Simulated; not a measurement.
# Rh2O6, PBE +U: a self-consistent calculation at fixed positions

Program: an electronic-structure code (development build), plane waves with its own PAW datasets. The cell is a known structure type with other elements put in, then strained and with its atoms displaced. It was generated, and needn't be a real material.

## Input

Lengths are in Å, energies in eV and positions fractional. Keys for the starting density, mixing and convergence are left out.

```yaml
crystal:
  lattice:
    - [0.004493, -2.573296, 3.844835]
    - [2.180015, -1.508527, -3.856255]
    - [2.930772, 1.472727, 3.837795]
  atoms:
    - { symbol: Rh, position: [0.995443, 0.997751, 0.011532], spin: 1, spin_axis: [0.54723, 0.6261, 0.55546] }
    - { symbol: Rh, position: [0.505584, 0.497155, 0.495356], spin: 1, spin_axis: [-0.60973, 0.61427, 0.5009] }
    - { symbol: O, position: [0.39855, 0.909664, 0.765341] }
    - { symbol: O, position: [0.077348, 0.25619, 0.760148] }
    - { symbol: O, position: [0.756969, 0.606075, 0.750047] }
    - { symbol: O, position: [0.610329, 0.11261, 0.250733] }
    - { symbol: O, position: [0.903224, 0.754574, 0.268835] }
    - { symbol: O, position: [0.278577, 0.403155, 0.238139] }
kpoints:
  mp_grid: { grid: [5, 5, 4], shift: [0.0, 0.0, 0.0] }
magnetization:
  noncollinear: true
  spin_orbit: false
scf:
  occupations: { method: gaussian, width: 0.019 }
hamiltonian:
  pseudopotentials: { kind: paw }
  xc: pbe
  hubbard:
    projectors: all-electron-ortho-atomic
    sites: [{ species: Rh, l: d, u_eff: 1.49 }]
basis:
  ecutwfc: 420
```

## Result

- Free energy: -16194.1436 eV per cell, -2024.2679 eV per atom (its zero depends on the PAW datasets)
- Energy extrapolated to zero smearing: -16194.1430 eV per cell
- Valence electrons: 70
- k-points at the start of the run: 100
- Spin: spinor wavefunctions, with every site's spin moment under 0.01 μB

Electrons near each atom are the smooth valence density's integral over a sphere (radii in Å: Rh 1.40, O 0.95). The spheres may overlap, only waves up to 11 Å⁻¹ are summed, and the values aren't ionic charges.

| Atom | Electrons |
|---|---|
| Rh 1 | 17.88 |
| Rh 2 | 18.02 |
| O 3 | 5.65 |
| O 4 | 5.61 |
| O 5 | 5.66 |
| O 6 | 5.73 |
| O 7 | 5.73 |
| O 8 | 5.69 |

Eigenvalues of the Hubbard occupation matrices (spin and orbital together):

- Rh 1 4d: 0.53 0.53 0.54 0.54 0.76 0.76 0.82 0.82 0.85 0.85
- Rh 2 4d: 0.54 0.54 0.54 0.54 0.76 0.76 0.83 0.83 0.84 0.84

Long-wave Fourier components of the smooth valence density, as its integral over the cell times exp(-iG·r), in electrons:

| h k l | d, Å | Re | Im |
|---|---|---|---|
| 0 0 1 | 4.279 | 0.56 | -1.27 |
| 0 1 0 | 3.878 | -0.07 | -0.38 |
| 1 -1 1 | 3.847 | -1.03 | -0.81 |
| 1 0 0 | 3.790 | -0.01 | 1.57 |
| 1 0 1 | 3.422 | 23.5 | -0.42 |
| 1 -1 0 | 3.421 | 24.3 | -0.87 |
| 0 1 -1 | 3.381 | 24.4 | -0.15 |
| 0 1 1 | 2.542 | 16.5 | -0.57 |
| 1 -1 2 | 2.508 | 17.2 | -1.21 |
| 1 0 -1 | 2.476 | 15.9 | -1.52 |
| 1 -2 1 | 2.340 | 6.61 | -1.29 |
| 1 1 0 | 2.314 | 6.79 | 0.83 |
| 2 -1 1 | 2.313 | 3.76 | -0.05 |
| 1 0 2 | 2.180 | -0.38 | -1.06 |

This state isn't known to be the ground state.
